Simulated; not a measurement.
# O2Gd2S, a composed functional: a self-consistent calculation at fixed positions

Program: an electronic-structure code (development build), plane waves with its own PAW datasets. The cell matches entry 1521699 of the Crystallography Open Database, at 0.974 times its volume per atom.

## Input

Lengths are in Å, energies in eV and positions fractional. Keys for the starting density, mixing and convergence are left out.

```yaml
crystal:
  lattice:
    - [1.908858, 3.306236, 0.0]
    - [-1.908858, 3.306236, 0.0]
    - [0.0, 0.0, 6.606405]
  atoms:
    - { symbol: O, position: [0.3333, 0.3334, 0.372] }
    - { symbol: O, position: [0.6667, 0.6666, 0.628] }
    - { symbol: Gd, position: [0.6667, 0.6666, 0.268] }
    - { symbol: Gd, position: [0.3333, 0.3334, 0.732] }
    - { symbol: S, position: [0.0, 0.0, 0.0] }
kpoints:
  mp_grid: { grid: [5, 5, 3], shift: [0.0, 0.0, 0.5] }
magnetization:
  spin_polarized: false
scf:
  occupations: { method: methfessel_paxton, width: 0.2295 }
  lower_state_search: "off"
hamiltonian:
  pseudopotentials: { kind: paw }
  xc: { exchange: { slater: 0.86, pbe: 0.14 }, correlation: pbe }
basis:
  ecutwfc: 420
```

## Result

- Free energy: -20140.3768 eV per cell, -4028.0754 eV per atom (its zero depends on the PAW datasets)
- Energy extrapolated to zero smearing: -20140.2868 eV per cell
- Valence electrons: 54
- k-points at the start of the run: 24
- Spin: not polarised

Electrons near each atom are the smooth valence density's integral over a sphere (radii in Å: O 0.95, Gd 1.40, S 1.32). The spheres may overlap, only waves up to 11 Å⁻¹ are summed, and the values aren't ionic charges.

| Atom | Electrons |
|---|---|
| O 1 | 5.58 |
| O 2 | 5.58 |
| Gd 3 | 15.92 |
| Gd 4 | 15.92 |
| S 5 | 5.35 |

Long-wave Fourier components of the smooth valence density, as its integral over the cell times exp(-iG·r), in electrons:

| h k l | d, Å | Re | Im |
|---|---|---|---|
| 0 0 1 | 6.606 | -6.33 | 0.00 |
| 0 1 0 | 3.306 | -13.1 | 0.00 |
| 1 1 0 | 3.306 | -13.0 | 0.00 |
| 1 0 0 | 3.306 | -13.0 | 0.00 |
| 0 0 2 | 3.303 | -19.4 | 0.00 |
| 0 1 1 | 2.957 | 19.1 | 0.00 |
| 0 1 -1 | 2.957 | -5.48 | 0.00 |
| 1 0 1 | 2.957 | 19.1 | 0.00 |
| 1 0 -1 | 2.957 | -5.49 | 0.00 |
| 1 1 1 | 2.957 | -5.49 | 0.00 |
| 1 1 -1 | 2.957 | 19.1 | 0.00 |
| 0 1 2 | 2.337 | 12.6 | 0.00 |
| 0 1 -2 | 2.337 | 6.41 | 0.00 |
| 1 1 2 | 2.337 | 6.40 | 0.00 |

This state isn't known to be the ground state.
